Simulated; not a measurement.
# Ge4B2Yb8, r2SCAN: a self-consistent calculation at fixed positions

Program: an electronic-structure code (development build), plane waves with its own PAW datasets. The cell is a slab in vacuum. It was generated, and needn't be a real material.

## Input

Lengths are in Å, energies in eV and positions fractional. Keys for the starting density, mixing and convergence are left out.

```yaml
crystal:
  lattice:
    - [5.343818, 0.0, 0.0]
    - [-2.867879, 4.458793, 0.0]
    - [0.0, 0.0, 25.876834]
  atoms:
    - { symbol: Ge, position: [0.084819, 0.868011, 0.255026] }
    - { symbol: Ge, position: [0.735332, 0.16804, 0.532725] }
    - { symbol: Ge, position: [0.086964, 0.873249, 0.139989] }
    - { symbol: Ge, position: [0.7432, 0.182007, 0.415625] }
    - { symbol: B, position: [0.105641, 0.894081, 0.019586] }
    - { symbol: B, position: [0.755005, 0.188628, 0.297287] }
    - { symbol: Yb, position: [0.752955, 0.212608, 0.057078] }
    - { symbol: Yb, position: [0.406362, 0.526167, 0.334702] }
    - { symbol: Yb, position: [0.417074, 0.53741, 0.222718] }
    - { symbol: Yb, position: [0.077311, 0.842416, 0.499058] }
    - { symbol: Yb, position: [0.76964, 0.221557, 0.1908] }
    - { symbol: Yb, position: [0.426918, 0.520977, 0.467383] }
    - { symbol: Yb, position: [0.433981, 0.549335, 0.090287] }
    - { symbol: Yb, position: [0.077207, 0.85148, 0.365187] }
kpoints:
  mp_grid: { grid: [4, 4, 1], shift: [0.5, 0.0, 0.0] }
magnetization:
  spin_polarized: false
scf:
  occupations: { method: fermi_dirac }
  lower_state_search: standard
hamiltonian:
  pseudopotentials: { kind: paw }
  xc: r2scan
basis:
  ecutwfc: 500
```

## Result

- Free energy: -127965.5828 eV per cell, -9140.3988 eV per atom (its zero depends on the PAW datasets)
- Energy extrapolated to zero smearing: -127965.2619 eV per cell
- Valence electrons: 254
- k-points at the start of the run: 8
- Spin: not polarised

Electrons near each atom are the smooth valence density's integral over a sphere (radii in Å: Ge 1.40, B 1.15, Yb 1.40). The spheres may overlap, only waves up to 11 Å⁻¹ are summed, and the values aren't ionic charges.

| Atom | Electrons |
|---|---|
| Ge 1 | 12.79 |
| Ge 2 | 12.71 |
| Ge 3 | 12.70 |
| Ge 4 | 12.69 |
| B 5 | 2.02 |
| B 6 | 2.11 |
| Yb 7 | 22.02 |
| Yb 8 | 22.11 |
| Yb 9 | 22.16 |
| Yb 10 | 22.07 |
| Yb 11 | 22.06 |
| Yb 12 | 22.03 |
| Yb 13 | 22.03 |
| Yb 14 | 22.08 |

Long-wave Fourier components of the smooth valence density, as its integral over the cell times exp(-iG·r), in electrons:

| h k l | d, Å | Re | Im |
|---|---|---|---|
| 0 0 1 | 25.877 | -35.0 | -142 |
| 0 0 2 | 12.938 | 22.2 | -12.2 |
| 0 0 3 | 8.626 | -39.7 | -37.5 |
| 0 0 4 | 6.469 | 17.5 | -8.94 |
| 0 0 5 | 5.175 | -21.9 | -12.8 |
| 1 -1 0 | 4.672 | 9.13 | 8.13 |
| 1 -1 1 | 4.598 | -6.17 | 2.15 |
| 1 -1 -1 | 4.598 | -23.0 | 32.6 |
| 1 0 0 | 4.494 | -11.5 | -4.46 |
| 0 1 0 | 4.459 | -17.3 | 5.67 |
| 1 0 1 | 4.428 | -23.1 | 30.0 |
| 1 0 -1 | 4.428 | 1.05 | 8.68 |
| 1 -1 2 | 4.394 | -0.30 | 16.1 |
| 1 -1 -2 | 4.394 | -27.6 | -24.3 |

This state isn't known to be the ground state.
